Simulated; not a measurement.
# TiNaS2, PBE: a self-consistent calculation at fixed positions

Program: an electronic-structure code (development build), plane waves with its own PAW datasets. The cell is strained, with displaced atoms. It was generated, and needn't be a real material.

## Input

Lengths are in Å, energies in eV and positions fractional. Keys for the starting density, mixing and convergence are left out.

```yaml
crystal:
  lattice:
    - [1.798223, 2.973392, -0.001958]
    - [-1.718716, 2.927488, 0.00697]
    - [-1.762875, 0.966247, 6.844849]
  atoms:
    - { symbol: Ti, position: [0.116166, 0.932269, 0.004441] }
    - { symbol: Na, position: [0.545405, 0.96696, 0.515319] }
    - { symbol: S, position: [0.404055, 0.400199, 0.811858] }
    - { symbol: S, position: [0.783035, 0.579842, 0.136207] }
kpoints:
  mp_grid: { grid: [6, 6, 3], shift: [0.5, 0.5, 0.0] }
magnetization:
  spin_polarized: false
scf:
  occupations: { method: fermi_dirac }
  lower_state_search: "off"
hamiltonian:
  pseudopotentials: { kind: paw }
  xc: pbe
basis:
  ecutwfc: 420
```

## Result

- Free energy: -5793.4369 eV per cell, -1448.3592 eV per atom (its zero depends on the PAW datasets)
- Energy extrapolated to zero smearing: -5793.3904 eV per cell
- Valence electrons: 33
- k-points at the start of the run: 54
- Spin: not polarised

Electrons near each atom are the smooth valence density's integral over a sphere (radii in Å: Ti 1.40, Na 1.40, S 1.32). The spheres may overlap, only waves up to 11 Å⁻¹ are summed, and the values aren't ionic charges.

| Atom | Electrons |
|---|---|
| Ti 1 | 11.84 |
| Na 2 | 8.27 |
| S 3 | 5.57 |
| S 4 | 5.85 |

Long-wave Fourier components of the smooth valence density, as its integral over the cell times exp(-iG·r), in electrons:

| h k l | d, Å | Re | Im |
|---|---|---|---|
| 0 0 1 | 6.840 | 7.84 | 1.42 |
| 0 0 2 | 3.420 | 12.0 | -2.79 |
| 1 0 0 | 3.021 | -2.61 | -1.95 |
| 0 1 1 | 2.957 | 0.22 | 2.11 |
| 1 0 -1 | 2.932 | 8.25 | -2.39 |
| 1 1 0 | 2.919 | -0.52 | -1.15 |
| 0 1 0 | 2.863 | 8.65 | 4.09 |
| 1 1 1 | 2.836 | 8.78 | -1.80 |
| 1 0 1 | 2.621 | 12.8 | -7.80 |
| 0 1 2 | 2.586 | 15.4 | 3.74 |
| 1 1 -1 | 2.555 | 14.5 | -3.46 |
| 1 0 -2 | 2.455 | -2.69 | -1.45 |
| 0 1 -1 | 2.408 | -3.27 | 1.19 |
| 1 1 2 | 2.397 | -2.72 | 0.03 |

This state isn't known to be the ground state.
